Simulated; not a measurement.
# Pr4H8, PBE: a self-consistent calculation at fixed positions

Program: an electronic-structure code (development build), plane waves with its own PAW datasets. The cell is strained, with displaced atoms. It was generated, and needn't be a real material.

## Input

Lengths are in Å, energies in eV and positions fractional. Keys for the starting density, mixing and convergence are left out.

```yaml
crystal:
  lattice:
    - [-2.725421, 2.885788, 5.738205]
    - [2.591399, -2.721999, 5.5893]
    - [2.829568, 2.975052, 0.007442]
  atoms:
    - { symbol: Pr, position: [0.032924, 0.981204, 0.021279] }
    - { symbol: Pr, position: [0.995065, 0.478165, 0.496049] }
    - { symbol: Pr, position: [0.490436, 0.027182, 0.497191] }
    - { symbol: Pr, position: [0.525472, 0.500323, 0.065022] }
    - { symbol: H, position: [0.118367, 0.133571, 0.520742] }
    - { symbol: H, position: [0.156888, 0.593816, 0.039831] }
    - { symbol: H, position: [0.622141, 0.142991, 0.016032] }
    - { symbol: H, position: [0.635675, 0.598512, 0.517448] }
    - { symbol: H, position: [0.355821, 0.416037, 0.560266] }
    - { symbol: H, position: [0.379732, 0.852586, 0.0385] }
    - { symbol: H, position: [0.866412, 0.364313, 0.029228] }
    - { symbol: H, position: [0.868372, 0.897005, 0.539633] }
kpoints:
  mp_grid: { grid: [3, 3, 5], shift: [0.5, 0.5, 0.0] }
magnetization:
  spin_polarized: false
scf:
  occupations: { method: fermi_dirac }
  lower_state_search: "off"
hamiltonian:
  pseudopotentials: { kind: paw }
  xc: pbe
basis:
  ecutwfc: 420
```

## Result

- Free energy: -27868.6575 eV per cell, -2322.3881 eV per atom (its zero depends on the PAW datasets)
- Energy extrapolated to zero smearing: -27867.7020 eV per cell
- Valence electrons: 60
- k-points at the start of the run: 23
- Spin: not polarised

Electrons near each atom are the smooth valence density's integral over a sphere (radii in Å: Pr 1.40, H 0.66). The spheres may overlap, only waves up to 11 Å⁻¹ are summed, and the values aren't ionic charges.

| Atom | Electrons |
|---|---|
| Pr 1 | 10.33 |
| Pr 2 | 10.36 |
| Pr 3 | 10.32 |
| Pr 4 | 10.39 |
| H 5 | 0.68 |
| H 6 | 0.64 |
| H 7 | 0.65 |
| H 8 | 0.67 |
| H 9 | 0.64 |
| H 10 | 0.67 |
| H 11 | 0.67 |
| H 12 | 0.63 |

Long-wave Fourier components of the smooth valence density, as the integral over the cell of the density times exp(-iG·r), in electrons:

| h k l | d, Å | Re | Im |
|---|---|---|---|
| 1 0 0 | 6.489 | -0.17 | -0.85 |
| 0 1 0 | 6.265 | -0.62 | -2.21 |
| 1 1 0 | 5.661 | 0.67 | -3.04 |
| 0 0 1 | 4.100 | -0.68 | -4.55 |
| 1 -1 0 | 3.857 | -0.24 | -3.76 |
| 1 0 1 | 3.538 | 0.28 | 1.39 |
| 0 1 -1 | 3.497 | 0.20 | 0.90 |
| 2 1 0 | 3.441 | 0.30 | -1.47 |
| 1 0 -1 | 3.398 | -0.09 | -1.94 |
| 0 1 1 | 3.369 | 0.64 | 4.43 |
| 1 2 0 | 3.340 | -0.03 | 4.90 |
| 1 1 1 | 3.324 | 23.7 | -4.09 |
| 1 1 -1 | 3.317 | 25.4 | 2.02 |
| 2 0 0 | 3.245 | 23.1 | -3.23 |

This state isn't known to be the ground state. Spin polarisation was switched off, and a magnetic state may lie much lower.
